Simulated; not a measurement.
# P2Zn2K2, HSE06: a self-consistent calculation at fixed positions

Program: an electronic-structure code (development build), plane waves with its own PAW datasets. The cell matches entry 7221374 of the Crystallography Open Database, at 1.040 times its volume per atom.

## Input

Lengths are in Å, energies in eV and positions fractional. Keys for the starting density, mixing and convergence are left out.

```yaml
crystal:
  lattice:
    - [2.071725, 3.588329, 0.0]
    - [-2.071725, 3.588329, 0.0]
    - [0.0, 0.0, 10.272514]
  atoms:
    - { symbol: P, position: [0.3333, 0.3334, 0.25] }
    - { symbol: P, position: [0.6666, 0.6667, 0.75] }
    - { symbol: Zn, position: [0.3333, 0.3334, 0.75] }
    - { symbol: Zn, position: [0.6666, 0.6667, 0.25] }
    - { symbol: K, position: [0.0, 0.0, 0.0] }
    - { symbol: K, position: [0.0, 0.0, 0.5] }
kpoints:
  mp_grid: { grid: [3, 3, 1], shift: [0, 0, 0] }
magnetization:
  spin_polarized: false
scf:
  occupations: { method: fermi_dirac }
hamiltonian:
  pseudopotentials: { kind: paw }
  xc: hse06
basis:
  ecutwfc: 420
```

## Result

The hybrid ran on the mesh above. Its free energy and density were then corrected to a 5×5×2 mesh, by adding the change that a PBE run showed between the two meshes.

- Free energy: -11230.5876 eV per cell, -1871.7646 eV per atom (its zero depends on the PAW datasets)
- Valence electrons: 52
- k-points at the start of the run: 4
- Spin: not polarised

Electrons near each atom are the smooth valence density's integral over a sphere (radii in Å: P 1.39, Zn 1.40, K 1.40). The spheres may overlap, only waves up to 11 Å⁻¹ are summed, and the values aren't ionic charges.

| Atom | Electrons |
|---|---|
| P 1 | 4.52 |
| P 2 | 4.52 |
| Zn 3 | 11.32 |
| Zn 4 | 11.32 |
| K 5 | 7.83 |
| K 6 | 7.83 |

Long-wave Fourier components of the smooth valence density, as its integral over the cell times exp(-iG·r), in electrons:

| h k l | d, Å | Re | Im |
|---|---|---|---|
| 0 0 2 | 5.136 | -14.2 | 0.00 |
| 0 1 0 | 3.588 | -0.10 | 0.00 |
| 1 0 0 | 3.588 | -0.10 | 0.00 |
| 1 1 0 | 3.588 | -0.09 | 0.00 |
| 0 1 1 | 3.388 | 11.4 | 0.00 |
| 0 1 -1 | 3.388 | -11.4 | 0.00 |
| 1 0 1 | 3.388 | 11.4 | 0.00 |
| 1 0 -1 | 3.388 | -11.4 | 0.00 |
| 1 1 1 | 3.388 | -11.4 | 0.00 |
| 1 1 -1 | 3.388 | 11.4 | 0.00 |
| 0 1 2 | 2.942 | 20.0 | 0.00 |
| 0 1 -2 | 2.942 | 20.0 | 0.00 |
| 1 0 2 | 2.942 | 20.0 | 0.00 |
| 1 0 -2 | 2.942 | 20.0 | 0.00 |

This state isn't known to be the ground state.
